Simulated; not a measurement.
# Cr4Sn8, r2SCAN: a self-consistent calculation at fixed positions

Program: an electronic-structure code (development build), plane waves with its own PAW datasets. The cell is a crystal's, with a point defect. It was generated, and needn't be a real material.

## Input

Lengths are in Å, energies in eV and positions fractional. Keys for the starting density, mixing and convergence are left out.

```yaml
crystal:
  lattice:
    - [-0.231236, 5.509888, -0.038428]
    - [0.14628, -2.820194, 8.983769]
    - [4.660544, 2.553461, -0.00348]
  atoms:
    - { symbol: Cr, position: [0.882309, 0.740162, 0.984677] }
    - { symbol: Cr, position: [0.124793, 0.246279, 0.989059] }
    - { symbol: Cr, position: [0.388017, 0.7432, 0.500936] }
    - { symbol: Sn, position: [0.109738, 0.264058, 0.507751] }
    - { symbol: Sn, position: [0.576664, 0.154508, 0.00127] }
    - { symbol: Sn, position: [0.411826, 0.834227, 0.005963] }
    - { symbol: Sn, position: [0.692275, 0.339519, 0.487841] }
    - { symbol: Sn, position: [0.829281, 0.665809, 0.507216] }
    - { symbol: Sn, position: [0.846726, 0.002295, 0.31646] }
    - { symbol: Sn, position: [0.13822, 0.982186, 0.687387] }
    - { symbol: Cr, position: [0.43086, 0.498065, 0.171079] }
    - { symbol: Sn, position: [0.08496, 0.499376, 0.826278] }
kpoints:
  mp_grid: { grid: [4, 2, 4], shift: [0.5, 0.5, 0.5] }
magnetization:
  spin_polarized: false
scf:
  occupations: { method: gaussian, width: 0.0231 }
  lower_state_search: "off"
hamiltonian:
  pseudopotentials: { kind: paw }
  xc: r2scan
basis:
  ecutwfc: 500
```

## Result

- Free energy: -61830.7864 eV per cell, -5152.5655 eV per atom (its zero depends on the PAW datasets)
- Energy extrapolated to zero smearing: -61830.7844 eV per cell
- Valence electrons: 168
- k-points at the start of the run: 16
- Spin: not polarised

Electrons near each atom are the smooth valence density's integral over a sphere (radii in Å: Cr 1.40, Sn 1.40). The spheres may overlap, only waves up to 11 Å⁻¹ are summed, and the values aren't ionic charges.

| Atom | Electrons |
|---|---|
| Cr 1 | 13.45 |
| Cr 2 | 13.48 |
| Cr 3 | 13.36 |
| Sn 4 | 12.70 |
| Sn 5 | 12.31 |
| Sn 6 | 12.31 |
| Sn 7 | 12.35 |
| Sn 8 | 12.32 |
| Sn 9 | 12.38 |
| Sn 10 | 12.37 |
| Cr 11 | 13.04 |
| Sn 12 | 12.41 |

Long-wave Fourier components of the smooth valence density, as its integral over the cell times exp(-iG·r), in electrons:

| h k l | d, Å | Re | Im |
|---|---|---|---|
| 0 1 0 | 8.964 | -2.19 | 2.14 |
| 1 -1 0 | 4.784 | 8.17 | 9.62 |
| 0 0 1 | 4.763 | 2.84 | 1.23 |
| 1 0 0 | 4.746 | 11.0 | -5.71 |
| 0 2 0 | 4.482 | -20.7 | 1.03 |
| 1 -1 1 | 4.461 | 10.1 | -11.3 |
| 1 0 1 | 4.442 | 8.07 | 9.40 |
| 0 1 1 | 4.217 | 2.55 | -0.74 |
| 0 1 -1 | 4.196 | 6.44 | -1.96 |
| 1 -2 0 | 3.838 | -9.04 | 2.10 |
| 1 1 0 | 3.780 | -1.80 | -6.69 |
| 1 -2 1 | 3.659 | -6.46 | -0.12 |
| 1 1 1 | 3.628 | -7.67 | 3.01 |
| 0 2 1 | 3.274 | 0.60 | -6.58 |

This state isn't known to be the ground state.
